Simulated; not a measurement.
# Nd8Tl4, PBE: a self-consistent calculation at fixed positions

Program: an electronic-structure code (development build), plane waves with its own PAW datasets. The cell is strained, with displaced atoms. It was generated, and needn't be a real material.

## Input

Lengths are in Å, energies in eV and positions fractional. Keys for the starting density, mixing and convergence are left out.

```yaml
crystal:
  lattice:
    - [2.615444, 4.785955, -6.522887]
    - [-2.726709, 4.818288, -0.022377]
    - [2.728153, 4.787216, 6.56941]
  atoms:
    - { symbol: Nd, position: [0.986378, 0.003074, 0.990551] }
    - { symbol: Nd, position: [0.479582, 0.018348, 0.495518] }
    - { symbol: Nd, position: [0.264108, 0.001663, 0.753966] }
    - { symbol: Nd, position: [0.752054, 0.989354, 0.260864] }
    - { symbol: Tl, position: [0.081202, 0.31447, 0.290617] }
    - { symbol: Tl, position: [0.536885, 0.322968, 0.782673] }
    - { symbol: Tl, position: [0.447066, 0.685711, 0.209209] }
    - { symbol: Tl, position: [0.975744, 0.645904, 0.733262] }
    - { symbol: Nd, position: [0.276225, 0.343331, 0.057393] }
    - { symbol: Nd, position: [0.78441, 0.326584, 0.539] }
    - { symbol: Nd, position: [0.217221, 0.635388, 0.472423] }
    - { symbol: Nd, position: [0.714929, 0.673812, 0.959769] }
kpoints:
  mp_grid: { grid: [3, 4, 3], shift: [0.5, 0.0, 0.0] }
magnetization:
  spin_polarized: false
scf:
  occupations: { method: fermi_dirac }
  lower_state_search: "off"
hamiltonian:
  pseudopotentials: { kind: paw }
  xc: pbe
basis:
  ecutwfc: 420
```

## Result

- Free energy: -104414.3452 eV per cell, -8701.1954 eV per atom (its zero depends on the PAW datasets)
- Energy extrapolated to zero smearing: -104412.2014 eV per cell
- Valence electrons: 164
- k-points at the start of the run: 19
- Spin: not polarised

Electrons near each atom are the smooth valence density's integral over a sphere (radii in Å: Nd 1.40, Tl 1.40). The spheres may overlap, only waves up to 11 Å⁻¹ are summed, and the values aren't ionic charges.

| Atom | Electrons |
|---|---|
| Nd 1 | 11.62 |
| Nd 2 | 11.67 |
| Nd 3 | 11.63 |
| Nd 4 | 11.59 |
| Tl 5 | 11.53 |
| Tl 6 | 11.49 |
| Tl 7 | 11.46 |
| Tl 8 | 11.48 |
| Nd 9 | 11.68 |
| Nd 10 | 11.57 |
| Nd 11 | 11.64 |
| Nd 12 | 11.59 |

Long-wave Fourier components of the smooth valence density, as its integral over the cell times exp(-iG·r), in electrons:

| h k l | d, Å | Re | Im |
|---|---|---|---|
| 0 0 1 | 7.671 | -0.01 | 0.47 |
| 1 0 0 | 7.563 | -1.11 | -5.72 |
| 1 0 -1 | 6.545 | 7.16 | 1.48 |
| 1 1 0 | 5.114 | -5.15 | 3.84 |
| 0 1 1 | 5.083 | 0.63 | 3.48 |
| 1 1 1 | 4.802 | -2.47 | 1.03 |
| 0 1 0 | 4.729 | 0.23 | -2.62 |
| 1 0 1 | 4.682 | 2.76 | 3.36 |
| 1 0 -2 | 3.978 | 4.73 | 0.36 |
| 2 0 -1 | 3.933 | 3.74 | -5.32 |
| 0 1 2 | 3.873 | -2.68 | 3.25 |
| 2 1 0 | 3.871 | -2.43 | 8.11 |
| 1 1 -1 | 3.860 | -0.29 | -2.77 |
| 0 0 2 | 3.836 | -2.36 | 2.07 |

This state isn't known to be the ground state.
